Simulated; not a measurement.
# HoRbTe2, a composed functional +U: a self-consistent calculation at fixed positions

Program: an electronic-structure code (development build), plane waves with its own PAW datasets. The cell is a known structure type with other elements put in, then strained and with its atoms displaced. It was generated, and needn't be a real material.

## Input

Lengths are in Å, energies in eV and positions fractional. Keys for the starting density, mixing and convergence are left out.

```yaml
crystal:
  lattice:
    - [4.552351, -0.011456, -0.114063]
    - [-2.286096, 3.981758, 0.06599]
    - [-2.486564, 1.349851, 8.621187]
  atoms:
    - { symbol: Ho, position: [0.035768, 0.024166, 0.960875] }
    - { symbol: Rb, position: [0.491401, 0.505982, 0.525857] }
    - { symbol: Te, position: [0.280053, 0.662474, 0.819392] }
    - { symbol: Te, position: [0.591168, 0.204181, 0.19384] }
kpoints:
  mp_grid: { grid: [5, 5, 2], shift: [0.5, 0.5, 0.0] }
magnetization:
  spin_polarized: false
scf:
  occupations: { method: gaussian, width: 0.0953 }
hamiltonian:
  pseudopotentials: { kind: paw }
  xc: { exchange: { b88: 0.11, rpbe: 0.89 }, correlation: pbe }
  hubbard:
    projectors: all-electron-ortho-atomic
    sites: [{ species: Ho, l: f, u_eff: 2.69 }]
basis:
  ecutwfc: 420
```

## Result

- Free energy: -28587.7615 eV per cell, -7146.9404 eV per atom (its zero depends on the PAW datasets)
- Energy extrapolated to zero smearing: -28587.7578 eV per cell
- Valence electrons: 62
- k-points at the start of the run: 26
- Spin: not polarised

Electrons near each atom are the smooth valence density's integral over a sphere (radii in Å: Ho 1.40, Rb 1.40, Te 1.40). The spheres may overlap, only waves up to 11 Å⁻¹ are summed, and the values aren't ionic charges.

| Atom | Electrons |
|---|---|
| Ho 1 | 19.03 |
| Rb 2 | 7.47 |
| Te 3 | 14.36 |
| Te 4 | 14.19 |

Eigenvalues of the Hubbard occupation matrices (for one spin):

- Ho 1 4f: 0.04 0.24 1.00 1.00 1.00 1.00 1.00

Long-wave Fourier components of the smooth valence density, as its integral over the cell times exp(-iG·r), in electrons:

| h k l | d, Å | Re | Im |
|---|---|---|---|
| 0 0 1 | 8.553 | 22.6 | 5.49 |
| 0 0 2 | 4.277 | 2.80 | 7.28 |
| 1 -1 -1 | 3.937 | 17.2 | -6.10 |
| 0 1 0 | 3.926 | 7.25 | -3.44 |
| 1 0 0 | 3.871 | -1.98 | -8.94 |
| 1 0 -1 | 3.810 | -0.94 | -15.5 |
| 0 1 1 | 3.802 | 0.41 | -7.73 |
| 1 -1 0 | 3.734 | 3.83 | -0.39 |
| 1 -1 -2 | 3.437 | 37.9 | -4.51 |
| 0 1 -1 | 3.373 | 34.3 | 2.95 |
| 1 0 1 | 3.298 | 29.5 | 3.67 |
| 1 0 -2 | 3.188 | 3.06 | -12.8 |
| 0 1 2 | 3.150 | -2.24 | 2.18 |
| 1 -1 1 | 3.067 | -8.01 | 3.61 |

This state isn't known to be the ground state.
